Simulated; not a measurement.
# InHgCl6Cs2, PBE: a self-consistent calculation at fixed positions

Program: an electronic-structure code (development build), plane waves with its own PAW datasets. The cell is a known structure type with other elements put in, at an estimated volume. It was generated, and needn't be a real material.

## Input

Lengths are in Å, energies in eV and positions fractional. Keys for the starting density, mixing and convergence are left out.

```yaml
crystal:
  lattice:
    - [0.0, 7.613594, 0.0]
    - [7.613594, 0.0, 0.0]
    - [3.806797, 3.806797, -5.569848]
  atoms:
    - { symbol: In, position: [0.0, 0.0, 0.0] }
    - { symbol: Hg, position: [0.5, 0.5, 0.0] }
    - { symbol: Cl, position: [0.288, 0.288, 0.424] }
    - { symbol: Cl, position: [0.712, 0.712, 0.576] }
    - { symbol: Cs, position: [0.75, 0.25, 0.5] }
    - { symbol: Cs, position: [0.25, 0.75, 0.5] }
    - { symbol: Cl, position: [0.218, 0.218, 0.0] }
    - { symbol: Cl, position: [0.218, 0.782, 0.0] }
    - { symbol: Cl, position: [0.782, 0.782, 0.0] }
    - { symbol: Cl, position: [0.782, 0.218, 0.0] }
kpoints:
  mp_grid: { grid: [3, 3, 3], shift: [0.0, 0.0, 0.5] }
magnetization:
  spin_polarized: false
scf:
  occupations: { method: fermi_dirac }
  lower_state_search: "off"
hamiltonian:
  pseudopotentials: { kind: paw }
  xc: pbe
basis:
  ecutwfc: 420
```

## Result

- Free energy: -37241.7967 eV per cell, -3724.1797 eV per atom (its zero depends on the PAW datasets)
- Energy extrapolated to zero smearing: -37241.7593 eV per cell
- Valence electrons: 93
- k-points at the start of the run: 6
- Spin: not polarised

Electrons near each atom are the smooth valence density's integral over a sphere (radii in Å: In 1.40, Hg 1.40, Cl 1.28, Cs 1.40). The spheres may overlap, only waves up to 11 Å⁻¹ are summed, and the values aren't ionic charges.

| Atom | Electrons |
|---|---|
| In 1 | 11.65 |
| Hg 2 | 18.62 |
| Cl 3 | 6.24 |
| Cl 4 | 6.24 |
| Cs 5 | 6.67 |
| Cs 6 | 6.67 |
| Cl 7 | 6.27 |
| Cl 8 | 6.27 |
| Cl 9 | 6.27 |
| Cl 10 | 6.27 |

Long-wave Fourier components of the smooth valence density, as its integral over the cell times exp(-iG·r), in electrons:

| h k l | d, Å | Re | Im |
|---|---|---|---|
| 0 1 0 | 6.286 | -4.64 | 0.00 |
| 0 1 1 | 6.286 | -4.64 | 0.00 |
| 1 0 0 | 6.286 | -4.64 | 0.00 |
| 1 0 1 | 6.286 | -4.64 | 0.00 |
| 0 0 1 | 5.570 | 28.3 | 0.00 |
| 1 1 1 | 5.384 | 27.6 | 0.00 |
| 1 -1 0 | 5.384 | 27.6 | 0.00 |
| 1 1 0 | 3.871 | 25.1 | 0.00 |
| 1 1 2 | 3.871 | 25.1 | 0.00 |
| 1 -1 1 | 3.871 | 25.1 | 0.00 |
| 1 -1 -1 | 3.871 | 25.1 | 0.00 |
| 0 2 1 | 3.807 | 24.5 | 0.00 |
| 2 0 1 | 3.807 | 24.5 | 0.00 |
| 0 1 2 | 3.337 | 3.25 | 0.00 |

This state isn't known to be the ground state.
